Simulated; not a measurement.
# CdTiO3, a composed functional: a self-consistent calculation at fixed positions

Program: an electronic-structure code (development build), plane waves with its own PAW datasets. The cell is a known structure type with other elements put in, at an estimated volume. It was generated, and needn't be a real material.

## Input

Lengths are in Å, energies in eV and positions fractional. Keys for the starting density, mixing and convergence are left out.

```yaml
crystal:
  lattice:
    - [3.83287439, 0.0, 0.0]
    - [0.0, 3.83287439, 0.0]
    - [0.0, 0.0, 3.83287439]
  atoms:
    - { symbol: Cd, position: [0.0, 0.0, 0.0] }
    - { symbol: Ti, position: [0.5, 0.5, 0.5] }
    - { symbol: O, position: [0.5, 0.5, 0.0] }
    - { symbol: O, position: [0.5, 0.0, 0.5] }
    - { symbol: O, position: [0.0, 0.5, 0.5] }
kpoints:
  mp_grid: { grid: [5, 5, 5], shift: [0.5, 0.5, 0.5] }
magnetization:
  spin_polarized: false
scf:
  occupations: { method: fermi_dirac }
  lower_state_search: "off"
hamiltonian:
  pseudopotentials: { kind: paw }
  xc: { exchange: r2scan, correlation: pbe }
basis:
  ecutwfc: 500
```

## Result

- Free energy: -12482.0942 eV per cell, -2496.4188 eV per atom (its zero depends on the PAW datasets)
- Energy extrapolated to zero smearing: -12482.0942 eV per cell
- Valence electrons: 50
- k-points at the start of the run: 10
- Spin: not polarised

Electrons near each atom are the smooth valence density's integral over a sphere (radii in Å: Cd 1.40, Ti 1.40, O 0.95). The spheres may overlap, only waves up to 11 Å⁻¹ are summed, and the values aren't ionic charges.

| Atom | Electrons |
|---|---|
| Cd 1 | 18.30 |
| Ti 2 | 12.31 |
| O 3 | 5.79 |
| O 4 | 5.79 |
| O 5 | 5.79 |

Long-wave Fourier components of the smooth valence density, as the integral over the cell of the density times exp(-iG·r), in electrons:

| h k l | d, Å | Re | Im |
|---|---|---|---|
| 0 0 1 | 3.833 | 1.77 | 0.00 |
| 0 1 0 | 3.833 | 1.77 | 0.00 |
| 1 0 0 | 3.833 | 1.77 | 0.00 |
| 0 1 1 | 2.710 | 14.8 | 0.00 |
| 0 1 -1 | 2.710 | 14.8 | 0.00 |
| 1 0 1 | 2.710 | 14.8 | 0.00 |
| 1 0 -1 | 2.710 | 14.8 | 0.00 |
| 1 1 0 | 2.710 | 14.8 | 0.00 |
| 1 -1 0 | 2.710 | 14.8 | 0.00 |
| 1 1 1 | 2.213 | 15.6 | 0.00 |
| 1 1 -1 | 2.213 | 15.6 | 0.00 |
| 1 -1 1 | 2.213 | 15.6 | 0.00 |
| 1 -1 -1 | 2.213 | 15.6 | 0.00 |
| 0 0 2 | 1.916 | 22.0 | 0.00 |

This state isn't known to be the ground state.
